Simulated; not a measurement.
# S8Mg2Sc4, PBE: a self-consistent calculation at fixed positions

Program: an electronic-structure code (development build), plane waves with its own PAW datasets. The cell is strained, with displaced atoms. It was generated, and needn't be a real material.

## Input

Lengths are in Å, energies in eV and positions fractional. Keys for the starting density, mixing and convergence are left out.

```yaml
crystal:
  lattice:
    - [0.117033, 5.596235, 5.26214]
    - [5.479804, 0.159297, 5.219876]
    - [5.434097, 5.508264, 0.205004]
  atoms:
    - { symbol: S, position: [0.380146, 0.367799, 0.401713] }
    - { symbol: S, position: [0.392365, 0.86589, 0.890563] }
    - { symbol: S, position: [0.410997, 0.363564, 0.856326] }
    - { symbol: S, position: [0.840217, 0.402481, 0.903067] }
    - { symbol: S, position: [0.851633, 0.380395, 0.374827] }
    - { symbol: S, position: [0.892857, 0.872773, 0.845196] }
    - { symbol: S, position: [0.402538, 0.865441, 0.384625] }
    - { symbol: S, position: [0.876018, 0.866157, 0.389429] }
    - { symbol: Mg, position: [0.98999, 0.996031, 0.017678] }
    - { symbol: Mg, position: [0.247788, 0.249628, 0.237392] }
    - { symbol: Sc, position: [0.609941, 0.653415, 0.619394] }
    - { symbol: Sc, position: [0.118435, 0.61926, 0.613153] }
    - { symbol: Sc, position: [0.618842, 0.62281, 0.132657] }
    - { symbol: Sc, position: [0.623115, 0.152362, 0.602456] }
kpoints:
  mp_grid: { grid: [3, 3, 3], shift: [0.5, 0.0, 0.0] }
magnetization:
  spin_polarized: false
scf:
  occupations: { method: fermi_dirac }
  lower_state_search: "off"
hamiltonian:
  pseudopotentials: { kind: paw }
  xc: pbe
basis:
  ecutwfc: 420
```

## Result

- Free energy: -19631.3213 eV per cell, -1402.2372 eV per atom (its zero depends on the PAW datasets)
- Energy extrapolated to zero smearing: -19631.3212 eV per cell
- Valence electrons: 112
- k-points at the start of the run: 14
- Spin: not polarised

Electrons near each atom are the smooth valence density's integral over a sphere (radii in Å: S 1.32, Mg 1.40, Sc 1.40). The spheres may overlap, only waves up to 11 Å⁻¹ are summed, and the values aren't ionic charges.

| Atom | Electrons |
|---|---|
| S 1 | 5.47 |
| S 2 | 5.41 |
| S 3 | 5.45 |
| S 4 | 5.44 |
| S 5 | 5.47 |
| S 6 | 5.35 |
| S 7 | 5.45 |
| S 8 | 5.51 |
| Mg 9 | 9.12 |
| Mg 10 | 9.11 |
| Sc 11 | 9.57 |
| Sc 12 | 9.48 |
| Sc 13 | 9.60 |
| Sc 14 | 9.67 |

Long-wave Fourier components of the smooth valence density, as its integral over the cell times exp(-iG·r), in electrons:

| h k l | d, Å | Re | Im |
|---|---|---|---|
| 1 1 1 | 6.343 | -5.64 | -7.31 |
| 1 0 0 | 6.159 | -7.54 | 6.94 |
| 0 1 0 | 6.095 | -5.34 | 5.18 |
| 0 0 1 | 6.018 | -6.59 | 2.43 |
| 1 0 1 | 5.468 | 1.86 | -1.15 |
| 0 1 1 | 5.396 | -0.65 | -1.02 |
| 1 1 0 | 5.133 | 1.29 | 0.49 |
| 1 1 2 | 3.864 | 15.0 | 1.20 |
| 2 1 1 | 3.832 | 15.5 | -1.70 |
| 1 -1 0 | 3.818 | 15.5 | -1.57 |
| 1 2 1 | 3.777 | 15.7 | 7.16 |
| 1 0 -1 | 3.664 | 14.8 | 0.73 |
| 0 1 -1 | 3.659 | 15.1 | 0.22 |
| 2 1 2 | 3.339 | 18.5 | -15.3 |

This state isn't known to be the ground state.
